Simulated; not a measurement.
# WOCl4, a composed functional: a self-consistent calculation at fixed positions

Program: an electronic-structure code (development build), plane waves with its own PAW datasets. The cell is strained, with displaced atoms. It was generated, and needn't be a real material.

## Input

Lengths are in Å, energies in eV and positions fractional. Keys for the starting density, mixing and convergence are left out.

```yaml
crystal:
  lattice:
    - [-0.009871, 0.009331, 4.033156]
    - [4.326246, -4.292551, 1.996199]
    - [4.324588, 4.281021, -2.017151]
  atoms:
    - { symbol: W, position: [0.977154, 0.015926, 0.96316] }
    - { symbol: O, position: [0.511684, 0.999153, 0.00596] }
    - { symbol: Cl, position: [0.318785, 0.82637, 0.319212] }
    - { symbol: Cl, position: [0.140867, 0.687126, 0.771889] }
    - { symbol: Cl, position: [0.835599, 0.188985, 0.664326] }
    - { symbol: Cl, position: [0.047048, 0.292203, 0.193775] }
kpoints:
  mp_grid: { grid: [4, 2, 2], shift: [0, 0, 0] }
magnetization:
  spin_polarized: false
scf:
  occupations: { method: fermi_dirac, width: 0.0384 }
hamiltonian:
  pseudopotentials: { kind: paw }
  xc: { preset: r2scan0, exx: 0.227 }
basis:
  ecutwfc: 500
```

## Result

The hybrid ran on the mesh above. Its free energy and density were then corrected to a 5×3×3 mesh, by adding the change that an r2SCAN run showed between the two meshes.

- Free energy: -15298.4755 eV per cell, -2549.7459 eV per atom (its zero depends on the PAW datasets)
- Valence electrons: 48
- k-points at the start of the run: 12
- Spin: not polarised

Electrons near each atom are the smooth valence density's integral over a sphere (radii in Å: W 1.40, O 0.95, Cl 1.28). The spheres may overlap, only waves up to 11 Å⁻¹ are summed, and the values aren't ionic charges.

| Atom | Electrons |
|---|---|
| W 1 | 12.48 |
| O 2 | 5.67 |
| Cl 3 | 6.21 |
| Cl 4 | 6.21 |
| Cl 5 | 6.34 |
| Cl 6 | 6.28 |

Long-wave Fourier components of the smooth valence density, as the integral over the cell of the density times exp(-iG·r), in electrons:

| h k l | d, Å | Re | Im |
|---|---|---|---|
| 0 1 0 | 6.101 | 18.1 | -1.37 |
| 0 0 1 | 6.085 | 14.1 | 2.26 |
| 0 1 1 | 4.325 | 10.9 | -0.77 |
| 0 1 -1 | 4.291 | 12.6 | -2.31 |
| 1 0 -1 | 3.662 | 9.65 | -4.14 |
| 1 0 0 | 3.657 | 10.8 | -3.35 |
| 1 1 0 | 3.649 | 10.3 | -3.32 |
| 1 1 -1 | 3.644 | 9.37 | -5.82 |
| 0 2 0 | 3.050 | 1.29 | -1.73 |
| 0 0 2 | 3.042 | 0.62 | 1.20 |
| 1 -1 -1 | 2.800 | 2.54 | 1.95 |
| 1 -1 0 | 2.793 | -5.69 | 6.38 |
| 1 0 -2 | 2.791 | -6.72 | 5.20 |
| 1 1 1 | 2.785 | -7.63 | 6.72 |

This state isn't known to be the ground state.
